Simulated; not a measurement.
# Pd4Sn2Ca4, PBE: a self-consistent calculation at fixed positions

Program: an electronic-structure code (development build), plane waves with its own PAW datasets. The cell is a known structure type with other elements put in, at an estimated volume. It was generated, and needn't be a real material.

## Input

Lengths are in Å, energies in eV and positions fractional. Keys for the starting density, mixing and convergence are left out.

```yaml
crystal:
  lattice:
    - [-5.141683, 0.0, 2.855904]
    - [0.0, 0.0, 5.711809]
    - [0.0, 7.867382, 2.855904]
  atoms:
    - { symbol: Pd, position: [0.82116, 0.56043, 0.25272] }
    - { symbol: Pd, position: [0.17884, 0.63431, 0.74728] }
    - { symbol: Pd, position: [0.67884, 0.63159, 0.75272] }
    - { symbol: Pd, position: [0.32116, 0.06315, 0.24728] }
    - { symbol: Sn, position: [0.0, 0.3574, 0.0] }
    - { symbol: Sn, position: [0.5, 0.6074, 0.5] }
    - { symbol: Ca, position: [0.83136, 0.97979, 0.40606] }
    - { symbol: Ca, position: [0.16864, 0.21721, 0.59394] }
    - { symbol: Ca, position: [0.66864, 0.06115, 0.90606] }
    - { symbol: Ca, position: [0.33136, 0.63585, 0.09394] }
kpoints:
  mp_grid: { grid: [4, 4, 3], shift: [0.5, 0.0, 0.0] }
magnetization:
  spin_polarized: false
scf:
  occupations: { method: fermi_dirac }
  lower_state_search: "off"
hamiltonian:
  pseudopotentials: { kind: paw }
  xc: pbe
basis:
  ecutwfc: 420
```

## Result

- Free energy: -47214.7592 eV per cell, -4721.4759 eV per atom (its zero depends on the PAW datasets)
- Energy extrapolated to zero smearing: -47214.7083 eV per cell
- Valence electrons: 140
- k-points at the start of the run: 16
- Spin: not polarised

Electrons near each atom are the smooth valence density's integral over a sphere (radii in Å: Pd 1.40, Sn 1.40, Ca 1.40). The spheres may overlap, only waves up to 11 Å⁻¹ are summed, and the values aren't ionic charges.

| Atom | Electrons |
|---|---|
| Pd 1 | 17.39 |
| Pd 2 | 17.39 |
| Pd 3 | 17.39 |
| Pd 4 | 17.39 |
| Sn 5 | 12.54 |
| Sn 6 | 12.54 |
| Ca 7 | 8.42 |
| Ca 8 | 8.42 |
| Ca 9 | 8.42 |
| Ca 10 | 8.42 |

Long-wave Fourier components of the smooth valence density, as its integral over the cell times exp(-iG·r), in electrons:

| h k l | d, Å | Re | Im |
|---|---|---|---|
| 1 1 1 | 4.759 | -24.7 | 16.8 |
| 0 1 0 | 4.759 | -24.7 | 16.8 |
| 0 1 1 | 4.759 | -16.8 | -24.7 |
| 1 1 0 | 4.759 | -16.8 | -24.7 |
| 1 0 1 | 4.304 | 8.88 | 0.00 |
| 1 0 -1 | 4.304 | 8.88 | 0.00 |
| 0 0 2 | 3.934 | -25.2 | 0.00 |
| 0 1 2 | 3.616 | 8.05 | -8.88 |
| 1 1 2 | 3.616 | 8.88 | 8.05 |
| 1 1 -1 | 3.616 | 8.05 | -8.88 |
| 0 1 -1 | 3.616 | 8.88 | 8.05 |
| 1 0 -2 | 3.124 | 20.1 | 0.00 |
| 1 0 2 | 3.124 | -20.1 | 0.00 |
| 2 1 1 | 2.889 | 2.22 | -2.81 |

This state isn't known to be the ground state.
